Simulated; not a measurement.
# TlPd3, a composed functional: a self-consistent calculation at fixed positions

Program: an electronic-structure code (development build), plane waves with its own PAW datasets. The cell is strained, with displaced atoms. It was generated, and needn't be a real material.

## Input

Lengths are in Å, energies in eV and positions fractional. Keys for the starting density, mixing and convergence are left out.

```yaml
crystal:
  lattice:
    - [0.046587, 4.269564, 0.007778]
    - [4.093254, 0.046587, -0.104002]
    - [2.163951, 2.151043, -3.865889]
  atoms:
    - { symbol: Tl, position: [0.959298, 0.005388, 0.016098] }
    - { symbol: Pd, position: [0.792691, 0.141154, 0.560184] }
    - { symbol: Pd, position: [0.175026, 0.673001, 0.567346] }
    - { symbol: Pd, position: [0.473643, 0.495472, 0.010903] }
kpoints:
  mp_grid: { grid: [5, 5, 5], shift: [0.0, 0.0, 0.0] }
magnetization:
  spin_polarized: false
scf:
  occupations: { method: fermi_dirac }
  lower_state_search: "off"
hamiltonian:
  pseudopotentials: { kind: paw }
  xc: { exchange: r2scan, correlation: pbesol }
basis:
  ecutwfc: 500
```

## Result

- Free energy: -32454.6237 eV per cell, -8113.6559 eV per atom (its zero depends on the PAW datasets)
- Energy extrapolated to zero smearing: -32454.5935 eV per cell
- Valence electrons: 67
- k-points at the start of the run: 63
- Spin: not polarised

Electrons near each atom are the smooth valence density's integral over a sphere (radii in Å: Tl 1.40, Pd 1.40). The spheres may overlap, only waves up to 11 Å⁻¹ are summed, and the values aren't ionic charges.

| Atom | Electrons |
|---|---|
| Tl 1 | 11.57 |
| Pd 2 | 17.58 |
| Pd 3 | 17.52 |
| Pd 4 | 17.43 |

Long-wave Fourier components of the smooth valence density, as its integral over the cell times exp(-iG·r), in electrons:

| h k l | d, Å | Re | Im |
|---|---|---|---|
| 0 0 1 | 3.814 | -3.01 | 8.89 |
| 1 0 0 | 3.732 | 4.55 | 0.89 |
| 1 0 1 | 3.718 | -13.9 | 2.70 |
| 0 1 1 | 3.681 | -8.35 | -1.19 |
| 0 1 0 | 3.531 | -2.88 | 0.79 |
| 1 1 1 | 2.986 | -3.28 | -4.07 |
| 1 -1 0 | 2.920 | -0.28 | 13.0 |
| 1 1 2 | 2.390 | 32.8 | -1.51 |
| 1 -1 -1 | 2.363 | 30.1 | 2.51 |
| 1 1 0 | 2.314 | 27.3 | 13.9 |
| 1 -1 1 | 2.276 | 23.7 | -10.9 |
| 0 1 2 | 2.209 | -1.63 | -0.69 |
| 1 0 -1 | 2.189 | -9.69 | -3.52 |
| 1 0 2 | 2.180 | 0.16 | -3.47 |

This state isn't known to be the ground state.
